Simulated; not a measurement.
# W4Hf2, PBE: a self-consistent calculation at fixed positions

Program: an electronic-structure code (development build), plane waves with its own PAW datasets. The cell matches entry 1537906 of the Crystallography Open Database, at 1.054 times its volume per atom.

## Input

Lengths are in Å, energies in eV and positions fractional. Keys for the starting density, mixing and convergence are left out.

```yaml
crystal:
  lattice:
    - [0.0, 3.852331, 3.852331]
    - [3.852331, 0.0, 3.852331]
    - [3.852331, 3.852331, 0.0]
  atoms:
    - { symbol: W, position: [0.625, 0.625, 0.625] }
    - { symbol: W, position: [0.125, 0.625, 0.625] }
    - { symbol: W, position: [0.625, 0.625, 0.125] }
    - { symbol: W, position: [0.625, 0.125, 0.625] }
    - { symbol: Hf, position: [0.0, 0.0, 0.0] }
    - { symbol: Hf, position: [0.25, 0.25, 0.25] }
kpoints:
  mp_grid: { grid: [4, 4, 4], shift: [0.0, 0.0, 0.0] }
magnetization:
  spin_polarized: false
scf:
  occupations: { method: fermi_dirac }
  lower_state_search: "off"
hamiltonian:
  pseudopotentials: { kind: paw }
  xc: pbe
basis:
  ecutwfc: 420
```

## Result

- Free energy: -72983.0398 eV per cell, -12163.8400 eV per atom (its zero depends on the PAW datasets)
- Energy extrapolated to zero smearing: -72983.0143 eV per cell
- Valence electrons: 108
- k-points at the start of the run: 8
- Spin: not polarised

Electrons near each atom are the smooth valence density's integral over a sphere (radii in Å: W 1.40, Hf 1.40). The spheres may overlap, only waves up to 11 Å⁻¹ are summed, and the values aren't ionic charges.

| Atom | Electrons |
|---|---|
| W 1 | 12.56 |
| W 2 | 12.56 |
| W 3 | 12.56 |
| W 4 | 12.56 |
| Hf 5 | 23.85 |
| Hf 6 | 23.85 |

Long-wave Fourier components of the smooth valence density, as its integral over the cell times exp(-iG·r), in electrons:

| h k l | d, Å | Re | Im |
|---|---|---|---|
| 0 0 1 | 4.448 | 6.70 | -6.70 |
| 0 1 0 | 4.448 | 6.70 | -6.70 |
| 1 0 0 | 4.448 | 6.70 | -6.70 |
| 1 1 1 | 4.448 | 6.70 | 6.70 |
| 0 1 -1 | 2.724 | 32.4 | 0.00 |
| 1 0 -1 | 2.724 | 32.4 | 0.00 |
| 1 1 2 | 2.724 | 32.4 | 0.00 |
| 1 2 1 | 2.724 | 32.4 | 0.00 |
| 1 -1 0 | 2.724 | 32.4 | 0.00 |
| 2 1 1 | 2.724 | 32.4 | 0.00 |
| 0 1 2 | 2.323 | 21.3 | 21.3 |
| 0 2 1 | 2.323 | 21.3 | 21.3 |
| 1 0 2 | 2.323 | 21.3 | 21.3 |
| 1 2 2 | 2.323 | 21.3 | -21.3 |

This state isn't known to be the ground state.
